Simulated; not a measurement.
# Tm4Pt4, PBE: a self-consistent calculation at fixed positions

Program: an electronic-structure code (development build), plane waves with its own PAW datasets. The cell is a known structure type with other elements put in, at an estimated volume. It was generated, and needn't be a real material.

## Input

Lengths are in Å, energies in eV and positions fractional. Keys for the starting density, mixing and convergence are left out.

```yaml
crystal:
  lattice:
    - [6.957934, 0.0, 0.0]
    - [0.0, 4.454745, 0.0]
    - [0.0, 0.0, 5.520312]
  atoms:
    - { symbol: Tm, position: [0.0334, 0.25, 0.662] }
    - { symbol: Tm, position: [0.4666, 0.75, 0.162] }
    - { symbol: Tm, position: [0.5334, 0.25, 0.838] }
    - { symbol: Tm, position: [0.9666, 0.75, 0.338] }
    - { symbol: Pt, position: [0.177, 0.25, 0.148] }
    - { symbol: Pt, position: [0.323, 0.75, 0.648] }
    - { symbol: Pt, position: [0.677, 0.25, 0.352] }
    - { symbol: Pt, position: [0.823, 0.75, 0.852] }
kpoints:
  mp_grid: { grid: [3, 4, 3], shift: [0.5, 0.5, 0.0] }
magnetization:
  spin_polarized: false
scf:
  occupations: { method: gaussian, width: 0.1157 }
  lower_state_search: "off"
hamiltonian:
  pseudopotentials: { kind: paw }
  xc: pbe
basis:
  ecutwfc: 420
```

## Result

- Free energy: -101742.2113 eV per cell, -12717.7764 eV per atom (its zero depends on the PAW datasets)
- Energy extrapolated to zero smearing: -101741.9602 eV per cell
- Valence electrons: 164
- k-points at the start of the run: 8
- Spin: not polarised

Electrons near each atom are the smooth valence density's integral over a sphere (radii in Å: Tm 1.40, Pt 1.40). The spheres may overlap, only waves up to 11 Å⁻¹ are summed, and the values aren't ionic charges.

| Atom | Electrons |
|---|---|
| Tm 1 | 21.05 |
| Tm 2 | 21.05 |
| Tm 3 | 21.05 |
| Tm 4 | 21.05 |
| Pt 5 | 16.98 |
| Pt 6 | 16.98 |
| Pt 7 | 16.98 |
| Pt 8 | 16.98 |

Long-wave Fourier components of the smooth valence density, as its integral over the cell times exp(-iG·r), in electrons:

| h k l | d, Å | Re | Im |
|---|---|---|---|
| 1 0 1 | 4.325 | -23.5 | 0.00 |
| 1 0 -1 | 4.325 | -23.5 | 0.00 |
| 2 0 0 | 3.479 | 32.3 | 0.00 |
| 0 1 1 | 3.467 | 18.4 | 0.00 |
| 0 1 -1 | 3.467 | -18.4 | 0.00 |
| 1 1 1 | 3.103 | -17.0 | 0.00 |
| 1 1 -1 | 3.103 | -17.0 | 0.00 |
| 1 -1 1 | 3.103 | 17.0 | 0.00 |
| 1 -1 -1 | 3.103 | 17.0 | 0.00 |
| 2 0 1 | 2.943 | -5.53 | 0.00 |
| 2 0 -1 | 2.943 | 5.53 | 0.00 |
| 0 0 2 | 2.760 | -38.2 | 0.00 |
| 2 1 0 | 2.742 | -55.8 | 0.00 |
| 2 -1 0 | 2.742 | 55.8 | 0.00 |

This state isn't known to be the ground state.
